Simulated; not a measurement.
# RbF3V, a composed functional: a self-consistent calculation at fixed positions

Program: an electronic-structure code (development build), plane waves with its own PAW datasets. The cell is strained, with displaced atoms. It was generated, and needn't be a real material.

## Input

Lengths are in Å, energies in eV and positions fractional. Keys for the starting density, mixing and convergence are left out.

```yaml
crystal:
  lattice:
    - [4.212657, -0.022444, 0.012659]
    - [-0.022444, 4.082986, -0.056954]
    - [0.012659, -0.056954, 4.146227]
  atoms:
    - { symbol: Rb, position: [0.946926, 0.990729, 0.005575] }
    - { symbol: F, position: [0.527586, 0.467929, 0.954848] }
    - { symbol: F, position: [0.956153, 0.482848, 0.542161] }
    - { symbol: F, position: [0.513589, 0.991479, 0.484931] }
    - { symbol: V, position: [0.501669, 0.459976, 0.509366] }
kpoints:
  mp_grid: { grid: [4, 5, 4], shift: [0.5, 0.0, 0.5] }
magnetization:
  spin_polarized: false
scf:
  occupations: { method: fermi_dirac }
  lower_state_search: "off"
hamiltonian:
  pseudopotentials: { kind: paw }
  xc: { exchange: { rpw86: 0.2, slater: 0.8 }, correlation: lyp }
basis:
  ecutwfc: 420
```

## Result

- Free energy: -8397.9190 eV per cell, -1679.5838 eV per atom (its zero depends on the PAW datasets)
- Energy extrapolated to zero smearing: -8397.8035 eV per cell
- Valence electrons: 43
- k-points at the start of the run: 40
- Spin: not polarised

Electrons near each atom are the smooth valence density's integral over a sphere (radii in Å: Rb 1.40, F 0.96, V 1.40). The spheres may overlap, only waves up to 11 Å⁻¹ are summed, and the values aren't ionic charges.

| Atom | Electrons |
|---|---|
| Rb 1 | 7.49 |
| F 2 | 6.72 |
| F 3 | 6.70 |
| F 4 | 6.71 |
| V 5 | 12.77 |

Long-wave Fourier components of the smooth valence density, as its integral over the cell times exp(-iG·r), in electrons:

| h k l | d, Å | Re | Im |
|---|---|---|---|
| 1 0 0 | 4.212 | -10.8 | 5.32 |
| 0 0 1 | 4.145 | -10.4 | 3.16 |
| 0 1 0 | 4.082 | -9.94 | -3.70 |
| 1 0 1 | 2.963 | 6.78 | 0.00 |
| 0 1 -1 | 2.949 | 6.14 | 5.56 |
| 1 -1 0 | 2.947 | 6.21 | -3.19 |
| 1 0 -1 | 2.946 | 7.84 | 0.49 |
| 1 1 0 | 2.916 | 6.67 | 1.79 |
| 0 1 1 | 2.869 | 7.14 | -2.47 |
| 1 -1 1 | 2.430 | 10.4 | 1.88 |
| 1 1 -1 | 2.403 | 8.91 | 0.16 |
| 1 -1 -1 | 2.375 | 8.35 | 0.29 |
| 1 1 1 | 2.367 | 9.49 | 2.01 |
| 2 0 0 | 2.106 | 19.4 | 1.26 |

This state isn't known to be the ground state.
